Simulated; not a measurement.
# O3TiBi, r2SCAN +U: a self-consistent calculation at fixed positions

Program: an electronic-structure code (development build), plane waves with its own PAW datasets. The cell is a known structure type with other elements put in, then strained and with its atoms displaced. It was generated, and needn't be a real material.

## Input

Lengths are in Å, energies in eV and positions fractional. Keys for the starting density, mixing and convergence are left out.

```yaml
crystal:
  lattice:
    - [3.995897, -0.030819, -0.010542]
    - [-0.030819, 3.96366, 0.005746]
    - [-0.010542, 0.005746, 3.895251]
  atoms:
    - { symbol: O, position: [0.495793, 0.503216, 0.000903] }
    - { symbol: O, position: [0.000737, 0.485975, 0.51117] }
    - { symbol: O, position: [0.499064, 0.012073, 0.502393] }
    - { symbol: Ti, position: [0.491157, 0.490841, 0.504371] }
    - { symbol: Bi, position: [0.988007, 0.007666, 0.990658] }
kpoints:
  mp_grid: { grid: [5, 5, 5], shift: [0.5, 0.0, 0.0] }
magnetization:
  spin_polarized: true
scf:
  occupations: { method: fermi_dirac }
hamiltonian:
  pseudopotentials: { kind: paw }
  xc: r2scan
  hubbard:
    projectors: all-electron-ortho-atomic
    sites:
      - { species: Ti, l: d, u_eff: 4.32 }
      - { species: O, l: p, u_eff: 1.86 }
basis:
  ecutwfc: 500
```

## Result

- Free energy: -16618.1980 eV per cell, -3323.6396 eV per atom (its zero depends on the PAW datasets)
- Energy extrapolated to zero smearing: -16618.1737 eV per cell
- Valence electrons: 45
- k-points at the start of the run: 63
- Spin: collinear
- Total spin moment of the cell: about 0.8 μB

Electrons near each atom are the smooth valence density's integral over a sphere (radii in Å: O 0.95, Ti 1.40, Bi 1.40). The spheres may overlap, only waves up to 11 Å⁻¹ are summed, and the values aren't ionic charges. The spin moments are the program's own, from other spheres that don't overlap.

| Atom | Electrons | Spin moment, μB |
|---|---|---|
| O 1 | 5.80 | -0.02 |
| O 2 | 5.76 | -0.01 |
| O 3 | 5.77 | -0.02 |
| Ti 4 | 11.90 | 0.52 |
| Bi 5 | 12.35 | 0.03 |

Long-wave Fourier components of the smooth valence density, as its integral over the cell times exp(-iG·r), in electrons:

| h k l | d, Å | Re | Im |
|---|---|---|---|
| 1 0 0 | 3.995 | -3.92 | 0.07 |
| 0 1 0 | 3.963 | -3.91 | -1.71 |
| 0 0 1 | 3.895 | -4.02 | 1.22 |
| 1 -1 0 | 2.836 | 9.75 | 1.14 |
| 1 0 -1 | 2.796 | 9.63 | 0.35 |
| 1 1 0 | 2.792 | 9.60 | 0.93 |
| 0 1 1 | 2.782 | 9.59 | 0.86 |
| 1 0 1 | 2.782 | 9.52 | 1.34 |
| 0 1 -1 | 2.774 | 9.42 | 0.84 |
| 1 -1 -1 | 2.299 | 10.9 | 0.68 |
| 1 -1 1 | 2.286 | 10.7 | 0.97 |
| 1 1 -1 | 2.271 | 10.8 | -0.56 |
| 1 1 1 | 2.268 | 10.7 | -0.27 |
| 2 0 0 | 1.998 | 18.3 | 1.36 |

This state isn't known to be the ground state.
